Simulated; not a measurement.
# NaV3N, HSE06: a self-consistent calculation at fixed positions

Program: an electronic-structure code (development build), plane waves with its own PAW datasets. The cell is a known structure type with other elements put in, at an estimated volume. It was generated, and needn't be a real material.

## Input

Lengths are in Å, energies in eV and positions fractional. Keys for the starting density, mixing and convergence are left out.

```yaml
crystal:
  lattice:
    - [4.052788, 0.0, 0.0]
    - [0.0, 4.052788, 0.0]
    - [0.0, 0.0, 4.052788]
  atoms:
    - { symbol: Na, position: [0.0, 0.0, 0.0], spin: 0.0 }
    - { symbol: V, position: [0.0, 0.5, 0.5], spin: 2.0 }
    - { symbol: V, position: [0.5, 0.0, 0.5], spin: -2.0 }
    - { symbol: V, position: [0.5, 0.5, 0.0], spin: -2.0 }
    - { symbol: "N", position: [0.5, 0.5, 0.5], spin: 0.0 }
kpoints:
  mp_grid: { grid: [5, 5, 5], shift: [0, 0, 0] }
magnetization:
  spin_polarized: true
scf:
  occupations: { method: fermi_dirac, width: 0.0194 }
hamiltonian:
  pseudopotentials: { kind: paw }
  xc: hse06
basis:
  ecutwfc: 420
```

## Result

- Free energy: -10603.4900 eV per cell, -2120.6980 eV per atom (its zero depends on the PAW datasets)
- Energy extrapolated to zero smearing: -10603.4898 eV per cell
- Valence electrons: 53
- k-points at the start of the run: 18
- Spin: collinear
- Total spin moment of the cell: about -2.3 μB

Electrons near each atom are the smooth valence density's integral over a sphere (radii in Å: Na 1.40, V 1.40, N 1.02). The spheres may overlap, only waves up to 11 Å⁻¹ are summed, and the values aren't ionic charges. The spin moments are the program's own, from other spheres that don't overlap.

| Atom | Electrons | Spin moment, μB |
|---|---|---|
| Na 1 | 8.79 | -0.01 |
| V 2 | 12.43 | 1.74 |
| V 3 | 12.43 | -1.69 |
| V 4 | 12.43 | -1.69 |
| N 5 | 5.19 | 0.13 |

Long-wave Fourier components of the smooth valence density, as its integral over the cell times exp(-iG·r), in electrons:

| h k l | d, Å | Re | Im |
|---|---|---|---|
| 0 0 1 | 4.053 | -6.54 | 0.00 |
| 0 1 0 | 4.053 | -6.54 | 0.00 |
| 1 0 0 | 4.053 | -6.47 | 0.00 |
| 0 1 1 | 2.866 | 1.70 | 0.00 |
| 0 1 -1 | 2.866 | 1.74 | 0.00 |
| 1 0 1 | 2.866 | 1.77 | 0.00 |
| 1 0 -1 | 2.866 | 1.77 | 0.00 |
| 1 1 0 | 2.866 | 1.77 | 0.00 |
| 1 -1 0 | 2.866 | 1.77 | 0.00 |
| 1 1 1 | 2.340 | 23.5 | 0.00 |
| 1 1 -1 | 2.340 | 23.4 | 0.00 |
| 1 -1 1 | 2.340 | 23.4 | 0.00 |
| 1 -1 -1 | 2.340 | 23.5 | 0.00 |
| 0 0 2 | 2.026 | 25.1 | 0.00 |

This state isn't known to be the ground state. A hybrid can settle in a wrong state on a partly filled d or f shell, so these values are doubtful.
